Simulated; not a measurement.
# Bi2V2F8, r2SCAN: a self-consistent calculation at fixed positions

Program: an electronic-structure code (development build), plane waves with its own PAW datasets. The cell is a known structure type with other elements put in, at an estimated volume. It was generated, and needn't be a real material.

## Input

Lengths are in Å, energies in eV and positions fractional. Keys for the starting density, mixing and convergence are left out.

```yaml
crystal:
  lattice:
    - [-0.03636981, 5.28908027, 0.0]
    - [2.69424713, 2.64454063, 6.08916148]
    - [2.69424713, 2.64454063, -6.08916148]
  atoms:
    - { symbol: Bi, position: [0.25, 0.6363, 0.3637] }
    - { symbol: Bi, position: [0.75, 0.3637, 0.6363] }
    - { symbol: V, position: [0.25, 0.139, 0.861] }
    - { symbol: V, position: [0.75, 0.861, 0.139] }
    - { symbol: F, position: [0.3584, 0.3617, 0.9411] }
    - { symbol: F, position: [0.1416, 0.0589, 0.6383] }
    - { symbol: F, position: [0.6416, 0.6383, 0.0589] }
    - { symbol: F, position: [0.8584, 0.9411, 0.3617] }
    - { symbol: F, position: [0.1179, 0.7108, 0.8146] }
    - { symbol: F, position: [0.3821, 0.1854, 0.2892] }
    - { symbol: F, position: [0.8821, 0.2892, 0.1854] }
    - { symbol: F, position: [0.6179, 0.8146, 0.7108] }
kpoints:
  mp_grid: { grid: [5, 4, 4], shift: [0.5, 0.5, 0.5] }
magnetization:
  spin_polarized: false
scf:
  occupations: { method: fermi_dirac }
  lower_state_search: "off"
hamiltonian:
  pseudopotentials: { kind: paw }
  xc: r2scan
basis:
  ecutwfc: 500
```

## Result

- Free energy: -37132.1178 eV per cell, -3094.3431 eV per atom (its zero depends on the PAW datasets)
- Energy extrapolated to zero smearing: -37131.8457 eV per cell
- Valence electrons: 112
- k-points at the start of the run: 26
- Spin: not polarised

Electrons near each atom are the smooth valence density's integral over a sphere (radii in Å: Bi 1.40, V 1.40, F 0.96). The spheres may overlap, only waves up to 11 Å⁻¹ are summed, and the values aren't ionic charges.

| Atom | Electrons |
|---|---|
| Bi 1 | 12.63 |
| Bi 2 | 12.63 |
| V 3 | 13.53 |
| V 4 | 13.53 |
| F 5 | 6.79 |
| F 6 | 6.79 |
| F 7 | 6.79 |
| F 8 | 6.79 |
| F 9 | 6.76 |
| F 10 | 6.76 |
| F 11 | 6.76 |
| F 12 | 6.76 |

Long-wave Fourier components of the smooth valence density, as its integral over the cell times exp(-iG·r), in electrons:

| h k l | d, Å | Re | Im |
|---|---|---|---|
| 0 1 -1 | 6.089 | -9.46 | 0.00 |
| 0 0 1 | 4.955 | 4.32 | 0.00 |
| 0 1 0 | 4.955 | 4.32 | 0.00 |
| 1 0 1 | 4.851 | 3.26 | 0.00 |
| 1 1 0 | 4.851 | -3.26 | 0.00 |
| 0 1 -2 | 3.250 | -8.72 | 0.00 |
| 0 2 -1 | 3.250 | -8.72 | 0.00 |
| 1 1 -1 | 3.224 | -32.9 | 0.00 |
| 1 -1 1 | 3.224 | 32.9 | 0.00 |
| 1 2 -1 | 3.220 | -13.3 | 0.00 |
| 1 -1 2 | 3.220 | 13.3 | 0.00 |
| 1 0 2 | 3.208 | 35.2 | 0.00 |
| 1 2 0 | 3.208 | -35.2 | 0.00 |
| 0 2 -2 | 3.045 | -13.5 | 0.00 |

This state isn't known to be the ground state.
